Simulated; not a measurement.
# Sc6RhTe2, PBE: a self-consistent calculation at fixed positions

Program: an electronic-structure code (development build), plane waves with its own PAW datasets. The cell matches entry 4344167 of the Crystallography Open Database, at 0.996 times its volume per atom.

## Input

Lengths are in Å, energies in eV and positions fractional. Keys for the starting density, mixing and convergence are left out.

```yaml
crystal:
  lattice:
    - [3.854161, 6.675599, 0.0]
    - [-3.854161, 6.675599, 0.0]
    - [0.0, 0.0, 3.833088]
  atoms:
    - { symbol: Sc, position: [0.242, 0.758, 0.0] }
    - { symbol: Sc, position: [0.758, 0.0, 0.0] }
    - { symbol: Sc, position: [0.0, 0.242, 0.0] }
    - { symbol: Sc, position: [0.6068, 0.3932, 0.5] }
    - { symbol: Sc, position: [0.3932, 0.0, 0.5] }
    - { symbol: Sc, position: [0.0, 0.6068, 0.5] }
    - { symbol: Rh, position: [0.0, 0.0, 0.5] }
    - { symbol: Te, position: [0.3333, 0.3334, 0.0] }
    - { symbol: Te, position: [0.6667, 0.6666, 0.0] }
kpoints:
  mp_grid: { grid: [3, 3, 5], shift: [0.0, 0.0, 0.5] }
magnetization:
  spin_polarized: false
scf:
  occupations: { method: fermi_dirac }
  lower_state_search: "off"
hamiltonian:
  pseudopotentials: { kind: paw }
  xc: pbe
basis:
  ecutwfc: 420
```

## Result

- Free energy: -33184.9760 eV per cell, -3687.2196 eV per atom (its zero depends on the PAW datasets)
- Energy extrapolated to zero smearing: -33184.8158 eV per cell
- Valence electrons: 115
- k-points at the start of the run: 12
- Spin: not polarised

Electrons near each atom are the smooth valence density's integral over a sphere (radii in Å: Sc 1.40, Rh 1.40, Te 1.40). The spheres may overlap, only waves up to 11 Å⁻¹ are summed, and the values aren't ionic charges.

| Atom | Electrons |
|---|---|
| Sc 1 | 9.64 |
| Sc 2 | 9.64 |
| Sc 3 | 9.64 |
| Sc 4 | 9.50 |
| Sc 5 | 9.50 |
| Sc 6 | 9.50 |
| Rh 7 | 16.38 |
| Te 8 | 14.28 |
| Te 9 | 14.28 |

Long-wave Fourier components of the smooth valence density, as its integral over the cell times exp(-iG·r), in electrons:

| h k l | d, Å | Re | Im |
|---|---|---|---|
| 0 1 0 | 6.676 | 6.53 | 0.00 |
| 1 1 0 | 6.676 | 6.55 | 0.00 |
| 1 0 0 | 6.676 | 6.55 | 0.00 |
| 1 2 0 | 3.854 | 18.3 | -2.43 |
| 1 -1 0 | 3.854 | 18.3 | -2.43 |
| 2 1 0 | 3.854 | 18.3 | 2.43 |
| 0 0 1 | 3.833 | 9.68 | 0.00 |
| 0 2 0 | 3.338 | 4.48 | 0.00 |
| 2 2 0 | 3.338 | 4.46 | 0.00 |
| 2 0 0 | 3.338 | 4.46 | 0.00 |
| 0 1 1 | 3.324 | -10.4 | 0.00 |
| 0 1 -1 | 3.324 | -10.4 | 0.00 |
| 1 0 1 | 3.324 | -10.4 | 0.00 |
| 1 0 -1 | 3.324 | -10.4 | 0.00 |

This state isn't known to be the ground state.
